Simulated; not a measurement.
# N2F6H6Se2, a composed functional: a self-consistent calculation at fixed positions

Program: an electronic-structure code (development build), plane waves with its own PAW datasets. The cell is a known structure type with other elements put in, at an estimated volume. It was generated, and needn't be a real material.

## Input

Lengths are in Å, energies in eV and positions fractional. Keys for the starting density, mixing and convergence are left out.

```yaml
crystal:
  lattice:
    - [-5.54757, 0.0, 0.0]
    - [0.0, -5.54757, 0.0]
    - [0.0, 2.773785, 5.025002]
  atoms:
    - { symbol: "N", position: [0.769, 0.34, 0.18] }
    - { symbol: "N", position: [0.231, 0.84, 0.18] }
    - { symbol: F, position: [0.7237, 0.958, 0.416] }
    - { symbol: F, position: [0.2763, 0.458, 0.416] }
    - { symbol: F, position: [0.5, 0.4076, 0.8152] }
    - { symbol: F, position: [0.5, 0.9076, 0.8152] }
    - { symbol: H, position: [0.717293, 0.545503, 0.270156] }
    - { symbol: H, position: [0.282707, 0.724653, 0.270156] }
    - { symbol: H, position: [0.282707, 0.045503, 0.270156] }
    - { symbol: H, position: [0.717293, 0.224653, 0.270156] }
    - { symbol: Se, position: [0.7495, 0.1532, 0.8064] }
    - { symbol: Se, position: [0.2505, 0.6532, 0.8064] }
    - { symbol: H, position: [0.935, 0.367, 0.234] }
    - { symbol: H, position: [0.065, 0.867, 0.234] }
    - { symbol: F, position: [0.0, 0.3878, 0.7756] }
    - { symbol: F, position: [0.0, 0.8878, 0.7756] }
kpoints:
  mp_grid: { grid: [3, 4, 4], shift: [0.0, 0.0, 0.0] }
magnetization:
  spin_polarized: false
scf:
  occupations: { method: tetrahedron }
  lower_state_search: "off"
hamiltonian:
  pseudopotentials: { kind: paw }
  xc: { exchange: r2scan, correlation: pbesol }
basis:
  ecutwfc: 500
```

## Result

- Free energy: -16696.9398 eV per cell, -1043.5587 eV per atom (its zero depends on the PAW datasets)
- Valence electrons: 90
- k-points at the start of the run: 14
- Spin: not polarised

Electrons near each atom are the smooth valence density's integral over a sphere (radii in Å: N 1.02, F 0.96, H 0.66, Se 1.40). The spheres may overlap, only waves up to 11 Å⁻¹ are summed, and the values aren't ionic charges.

| Atom | Electrons |
|---|---|
| N 1 | 5.66 |
| N 2 | 5.66 |
| F 3 | 6.75 |
| F 4 | 6.75 |
| F 5 | 6.78 |
| F 6 | 6.78 |
| H 7 | 0.90 |
| H 8 | 0.90 |
| H 9 | 0.90 |
| H 10 | 0.90 |
| Se 11 | 15.81 |
| Se 12 | 15.81 |
| H 13 | 1.08 |
| H 14 | 1.08 |
| F 15 | 6.78 |
| F 16 | 6.78 |

Long-wave Fourier components of the smooth valence density, as its integral over the cell times exp(-iG·r), in electrons:

| h k l | d, Å | Re | Im |
|---|---|---|---|
| 1 0 0 | 5.548 | -0.43 | 0.00 |
| 0 0 1 | 5.025 | 8.74 | 30.9 |
| 1 0 1 | 3.724 | -0.59 | 0.30 |
| 1 0 -1 | 3.724 | -0.59 | -0.30 |
| 1 1 0 | 3.654 | 24.2 | 19.5 |
| 1 1 -1 | 3.654 | 24.2 | -19.5 |
| 1 -1 0 | 3.654 | -24.2 | 19.5 |
| 1 -1 1 | 3.654 | -24.2 | -19.5 |
| 0 2 -1 | 2.774 | -16.8 | 0.00 |
| 2 0 0 | 2.774 | -16.9 | 0.00 |
| 1 1 1 | 2.547 | 0.40 | 4.85 |
| 1 1 -2 | 2.547 | 0.40 | -4.85 |
| 1 -1 2 | 2.547 | -0.40 | -4.85 |
| 1 -1 -1 | 2.547 | -0.40 | 4.85 |

This state isn't known to be the ground state.
